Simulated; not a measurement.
# Ge4Ni2Tb2, a composed functional: a self-consistent calculation at fixed positions

Program: an electronic-structure code (development build), plane waves with its own PAW datasets. The cell is strained, with displaced atoms. It was generated, and needn't be a real material.

## Input

Lengths are in Å, energies in eV and positions fractional. Keys for the starting density, mixing and convergence are left out.

```yaml
crystal:
  lattice:
    - [4.286239, 0.007555, -0.051425]
    - [2.128077, -8.505665, -0.240492]
    - [0.050464, -0.105851, -3.993316]
  atoms:
    - { symbol: Ge, position: [0.440458, 0.078098, 0.758029] }
    - { symbol: Ge, position: [0.512543, 0.90977, 0.272707] }
    - { symbol: Ge, position: [0.742843, 0.519301, 0.739548] }
    - { symbol: Ge, position: [0.239815, 0.477196, 0.271302] }
    - { symbol: Ni, position: [0.28969, 0.390484, 0.778521] }
    - { symbol: Ni, position: [0.622759, 0.612936, 0.211323] }
    - { symbol: Tb, position: [0.070345, 0.788657, 0.78315] }
    - { symbol: Tb, position: [0.861786, 0.19116, 0.329609] }
kpoints:
  mp_grid: { grid: [4, 2, 5], shift: [0.5, 0.5, 0.0] }
magnetization:
  spin_polarized: false
scf:
  occupations: { method: gaussian, width: 0.0172 }
  lower_state_search: standard
hamiltonian:
  pseudopotentials: { kind: paw }
  xc: { exchange: r2scan, correlation: pbesol }
basis:
  ecutwfc: 500
```

## Result

- Free energy: -48862.1201 eV per cell, -6107.7650 eV per atom (its zero depends on the PAW datasets)
- Energy extrapolated to zero smearing: -48862.1193 eV per cell
- Valence electrons: 130
- k-points at the start of the run: 20
- Spin: not polarised

Electrons near each atom are the smooth valence density's integral over a sphere (radii in Å: Ge 1.40, Ni 1.38, Tb 1.40). The spheres may overlap, only waves up to 11 Å⁻¹ are summed, and the values aren't ionic charges.

| Atom | Electrons |
|---|---|
| Ge 1 | 13.22 |
| Ge 2 | 13.22 |
| Ge 3 | 13.53 |
| Ge 4 | 13.61 |
| Ni 5 | 18.22 |
| Ni 6 | 18.22 |
| Tb 7 | 16.77 |
| Tb 8 | 16.74 |

Long-wave Fourier components of the smooth valence density, as its integral over the cell times exp(-iG·r), in electrons:

| h k l | d, Å | Re | Im |
|---|---|---|---|
| 0 1 0 | 8.501 | -19.4 | 1.54 |
| 0 2 0 | 4.250 | 15.3 | -1.77 |
| 1 0 0 | 4.160 | -14.6 | -2.70 |
| 1 1 0 | 4.151 | -7.25 | 0.77 |
| 0 0 1 | 3.989 | -0.62 | 1.81 |
| 0 1 1 | 3.685 | -1.79 | 7.29 |
| 0 1 -1 | 3.541 | -8.59 | 9.17 |
| 1 -1 0 | 3.425 | 5.14 | 4.89 |
| 1 2 0 | 3.411 | 6.38 | 0.41 |
| 0 2 1 | 2.987 | -15.6 | 1.70 |
| 1 1 1 | 2.930 | -27.0 | -6.57 |
| 1 0 1 | 2.895 | 16.0 | 4.37 |
| 1 0 -1 | 2.863 | -22.6 | -13.9 |
| 0 2 -1 | 2.836 | 16.7 | 2.33 |

This state isn't known to be the ground state.
